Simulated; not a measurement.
# Sr2CrN2, HSE06: a self-consistent calculation at fixed positions

Program: an electronic-structure code (development build), plane waves with its own PAW datasets. The cell is a known structure type with other elements put in, at an estimated volume. It was generated, and needn't be a real material.

## Input

Lengths are in Å, energies in eV and positions fractional. Keys for the starting density, mixing and convergence are left out.

```yaml
crystal:
  lattice:
    - [0.0, 3.863443, 0.0]
    - [3.863443, 0.0, 0.0]
    - [1.931722, 1.931722, -6.47864]
  atoms:
    - { symbol: Sr, position: [0.3409, 0.3409, 0.3182] }
    - { symbol: Sr, position: [0.6591, 0.6591, 0.6818] }
    - { symbol: Cr, position: [0.0, 0.0, 0.0], spin: 3.0 }
    - { symbol: "N", position: [0.1449, 0.1449, 0.7102] }
    - { symbol: "N", position: [0.8551, 0.8551, 0.2898] }
kpoints:
  mp_grid: { grid: [3, 3, 2], shift: [0, 0, 0] }
magnetization:
  spin_polarized: true
scf:
  occupations: { method: fermi_dirac }
hamiltonian:
  pseudopotentials: { kind: paw }
  xc: hse06
basis:
  ecutwfc: 420
```

## Result

The hybrid ran on the mesh above. Its free energy and density were then corrected to a 5×5×3 mesh, by adding the change that a PBE run showed between the two meshes.

- Free energy: -11240.3969 eV per cell, -2248.0794 eV per atom (its zero depends on the PAW datasets)
- Valence electrons: 44
- k-points at the start of the run: 8
- Spin: collinear
- Total spin moment of the cell: about 2.0 μB

Electrons near each atom are the smooth valence density's integral over a sphere (radii in Å: Sr 1.40, Cr 1.40, N 1.02). The spheres may overlap, only waves up to 11 Å⁻¹ are summed, and the values aren't ionic charges. The spin moments are the program's own, from other spheres that don't overlap.

| Atom | Electrons | Spin moment, μB |
|---|---|---|
| Sr 1 | 8.10 | -0.01 |
| Sr 2 | 8.10 | -0.01 |
| Cr 3 | 13.63 | 1.94 |
| N 4 | 4.81 | -0.19 |
| N 5 | 4.81 | -0.19 |

Long-wave Fourier components of the smooth valence density, as its integral over the cell times exp(-iG·r), in electrons:

| h k l | d, Å | Re | Im |
|---|---|---|---|
| 0 0 1 | 6.479 | 3.55 | 0.00 |
| 0 1 1 | 3.702 | 9.22 | 0.00 |
| 1 0 1 | 3.702 | 9.22 | 0.00 |
| 0 1 0 | 3.702 | 9.22 | 0.00 |
| 1 0 0 | 3.702 | 9.22 | 0.00 |
| 0 0 2 | 3.239 | -3.58 | 0.00 |
| 0 1 2 | 2.880 | 11.6 | 0.00 |
| 0 1 -1 | 2.880 | 11.6 | 0.00 |
| 1 0 2 | 2.880 | 11.6 | 0.00 |
| 1 0 -1 | 2.880 | 11.6 | 0.00 |
| 1 1 1 | 2.732 | 23.4 | 0.00 |
| 1 -1 0 | 2.732 | 23.4 | 0.00 |
| 1 -1 1 | 2.517 | 3.51 | 0.00 |
| 1 1 0 | 2.517 | 3.50 | 0.00 |

This state isn't known to be the ground state. A hybrid can settle in a wrong state on a partly filled d or f shell, so these values are doubtful.
